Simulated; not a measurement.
# OsO2K2Te4, r2SCAN with spin-orbit coupling: a self-consistent calculation at fixed positions

Program: an electronic-structure code (development build), plane waves with its own PAW datasets. The cell is a known structure type with other elements put in, then strained and with its atoms displaced. It was generated, and needn't be a real material.

## Input

Lengths are in Å, energies in eV and positions fractional. Keys for the starting density, mixing and convergence are left out.

```yaml
crystal:
  lattice:
    - [-3.540752, 3.614091, 4.699015]
    - [3.643789, -3.44446, 4.645815]
    - [3.459414, 3.363122, -4.563504]
  atoms:
    - { symbol: Os, position: [0.988734, 0.991353, 0.991752] }
    - { symbol: O, position: [0.237439, 0.200959, 0.024708] }
    - { symbol: O, position: [0.802553, 0.789227, 0.016517] }
    - { symbol: K, position: [0.736142, 0.252029, 0.477818] }
    - { symbol: K, position: [0.25485, 0.748633, 0.504155] }
    - { symbol: Te, position: [0.234591, 0.231082, 0.460764] }
    - { symbol: Te, position: [0.225078, 0.769015, 0.989602] }
    - { symbol: Te, position: [0.765164, 0.778945, 0.539484] }
    - { symbol: Te, position: [0.758214, 0.211551, 0.989002] }
kpoints:
  mp_grid: { grid: [3, 3, 4], shift: [0.0, 0.5, 0.5] }
magnetization:
  noncollinear: true
  spin_orbit: true
scf:
  occupations: { method: fermi_dirac }
hamiltonian:
  pseudopotentials: { kind: paw_fr }
  xc: r2scan
basis:
  ecutwfc: 500
```

## Result

- Free energy: -43519.6383 eV per cell, -4835.5154 eV per atom (its zero depends on the PAW datasets)
- Energy extrapolated to zero smearing: -43519.5249 eV per cell
- Valence electrons: 110
- k-points at the start of the run: 18
- Spin: spinor wavefunctions, with every site's spin moment under 0.01 μB

Electrons near each atom are the smooth valence density's integral over a sphere (radii in Å: Os 1.40, O 0.95, K 1.40, Te 1.40). The spheres may overlap, only waves up to 11 Å⁻¹ are summed, and the values aren't ionic charges.

| Atom | Electrons |
|---|---|
| Os 1 | 16.20 |
| O 2 | 5.51 |
| O 3 | 5.55 |
| K 4 | 7.87 |
| K 5 | 7.88 |
| Te 6 | 14.30 |
| Te 7 | 14.32 |
| Te 8 | 14.43 |
| Te 9 | 14.38 |

Long-wave Fourier components of the smooth valence density, as its integral over the cell times exp(-iG·r), in electrons:

| h k l | d, Å | Re | Im |
|---|---|---|---|
| 0 1 0 | 5.716 | 25.1 | 0.97 |
| 1 0 0 | 5.691 | 20.1 | 0.74 |
| 1 0 -1 | 5.590 | 22.3 | 0.23 |
| 0 1 -1 | 5.488 | 25.1 | 0.39 |
| 1 -1 0 | 5.035 | 10.7 | -0.87 |
| 0 0 1 | 4.917 | 10.5 | 0.21 |
| 1 1 -1 | 4.669 | 39.1 | 1.37 |
| 1 -1 -1 | 3.550 | -9.20 | -0.06 |
| 1 -1 1 | 3.486 | -10.3 | -2.87 |
| 1 1 0 | 3.461 | 13.3 | 5.42 |
| 2 0 -1 | 3.442 | 13.1 | 1.29 |
| 0 2 -1 | 3.405 | 14.4 | -4.03 |
| 1 1 -2 | 3.315 | 13.1 | -1.96 |
| 1 -2 0 | 3.026 | 8.27 | -0.02 |

A later search on this cell and these settings reached a state 12 meV per atom lower, so the state above isn't the ground state.
